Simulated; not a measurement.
# Co2GaV, PBE with spin-orbit coupling: a self-consistent calculation at fixed positions

Program: an electronic-structure code (development build), plane waves with its own PAW datasets. The cell is a known structure type with other elements put in, at an estimated volume. It was generated, and needn't be a real material.

## Input

Lengths are in Å, energies in eV and positions fractional. Keys for the starting density, mixing and convergence are left out.

```yaml
crystal:
  lattice:
    - [0.0, 2.890569, 2.890569]
    - [2.890569, 0.0, 2.890569]
    - [2.890569, 2.890569, 0.0]
  atoms:
    - { symbol: Co, position: [0.25, 0.25, 0.25] }
    - { symbol: Co, position: [0.75, 0.75, 0.75] }
    - { symbol: Ga, position: [0.0, 0.0, 0.0] }
    - { symbol: V, position: [0.5, 0.5, 0.5] }
kpoints:
  mp_grid: { grid: [5, 5, 5], shift: [0.0, 0.0, 0.0] }
magnetization:
  noncollinear: true
  spin_orbit: true
scf:
  occupations: { method: methfessel_paxton, width: 0.0333 }
hamiltonian:
  pseudopotentials: { kind: paw_fr }
  xc: pbe
basis:
  ecutwfc: 420
```

## Result

- Free energy: -16949.3760 eV per cell, -4237.3440 eV per atom (its zero depends on the PAW datasets)
- Energy extrapolated to zero smearing: -16949.3759 eV per cell
- Valence electrons: 60
- k-points at the start of the run: 10
- Spin: spinor wavefunctions, with every site's spin moment under 0.01 μB

Electrons near each atom are the smooth valence density's integral over a sphere (radii in Å: Co 1.39, Ga 1.40, V 1.40). The spheres may overlap, only waves up to 11 Å⁻¹ are summed, and the values aren't ionic charges.

| Atom | Electrons |
|---|---|
| Co 1 | 16.89 |
| Co 2 | 16.89 |
| Ga 3 | 12.45 |
| V 4 | 12.31 |

Long-wave Fourier components of the smooth valence density, as its integral over the cell times exp(-iG·r), in electrons:

| h k l | d, Å | Re | Im |
|---|---|---|---|
| 0 0 1 | 3.338 | 0.66 | 0.00 |
| 0 1 0 | 3.338 | 0.66 | 0.00 |
| 1 0 0 | 3.338 | 0.66 | 0.00 |
| 1 1 1 | 3.338 | 0.66 | 0.00 |
| 0 1 1 | 2.891 | -7.78 | 0.00 |
| 1 0 1 | 2.891 | -7.78 | 0.00 |
| 1 1 0 | 2.891 | -7.78 | 0.00 |
| 0 1 -1 | 2.044 | 32.2 | 0.00 |
| 1 0 -1 | 2.044 | 32.2 | 0.00 |
| 1 1 2 | 2.044 | 32.2 | 0.00 |
| 1 -1 0 | 2.044 | 32.2 | 0.00 |
| 1 2 1 | 2.044 | 32.2 | 0.00 |
| 2 1 1 | 2.044 | 32.2 | 0.00 |
| 0 1 2 | 1.743 | 1.46 | 0.00 |

A later search on this cell and these settings reached a state 67 meV per atom lower, so the state above isn't the ground state.
